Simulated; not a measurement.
# Au2InLu, RPBE: a self-consistent calculation at fixed positions

Program: an electronic-structure code (development build), plane waves with its own PAW datasets. The cell is strained, with displaced atoms. It was generated, and needn't be a real material.

## Input

Lengths are in Å, energies in eV and positions fractional. Keys for the starting density, mixing and convergence are left out.

```yaml
crystal:
  lattice:
    - [-0.011784, 3.422789, 3.436642]
    - [3.442011, -0.025364, 3.450222]
    - [3.419217, 3.413577, -0.002571]
  atoms:
    - { symbol: Au, position: [0.230572, 0.312179, 0.232023] }
    - { symbol: Au, position: [0.759232, 0.766844, 0.75707] }
    - { symbol: In, position: [0.97413, 0.032747, 0.976177] }
    - { symbol: Lu, position: [0.467981, 0.537673, 0.521879] }
kpoints:
  mp_grid: { grid: [5, 5, 5], shift: [0.0, 0.0, 0.0] }
magnetization:
  spin_polarized: false
scf:
  occupations: { method: fermi_dirac }
  lower_state_search: "off"
hamiltonian:
  pseudopotentials: { kind: paw }
  xc: rpbe
basis:
  ecutwfc: 420
```

## Result

- Free energy: -46680.2386 eV per cell, -11670.0597 eV per atom (its zero depends on the PAW datasets)
- Energy extrapolated to zero smearing: -46680.2103 eV per cell
- Valence electrons: 76
- k-points at the start of the run: 63
- Spin: not polarised

Electrons near each atom are the smooth valence density's integral over a sphere (radii in Å: Au 1.40, In 1.40, Lu 1.40). The spheres may overlap, only waves up to 11 Å⁻¹ are summed, and the values aren't ionic charges.

| Atom | Electrons |
|---|---|
| Au 1 | 17.92 |
| Au 2 | 17.93 |
| In 3 | 11.50 |
| Lu 4 | 22.91 |

Long-wave Fourier components of the smooth valence density, as its integral over the cell times exp(-iG·r), in electrons:

| h k l | d, Å | Re | Im |
|---|---|---|---|
| 0 1 0 | 3.993 | -14.0 | 3.72 |
| 1 0 0 | 3.972 | -7.56 | -2.37 |
| 0 0 1 | 3.958 | -8.07 | 4.17 |
| 1 1 1 | 3.954 | -10.9 | 4.50 |
| 1 1 0 | 3.445 | 1.37 | 4.62 |
| 0 1 1 | 3.436 | 0.09 | -1.70 |
| 1 0 1 | 3.431 | 0.73 | 2.05 |
| 1 -1 0 | 2.440 | 36.8 | 13.6 |
| 1 2 1 | 2.437 | 36.7 | -14.3 |
| 0 1 -1 | 2.437 | 38.2 | -8.71 |
| 1 0 -1 | 2.429 | 38.8 | 4.95 |
| 2 1 1 | 2.425 | 39.0 | -0.76 |
| 1 1 2 | 2.416 | 38.2 | -5.70 |
| 1 2 0 | 2.082 | -5.16 | 0.97 |

This state isn't known to be the ground state.
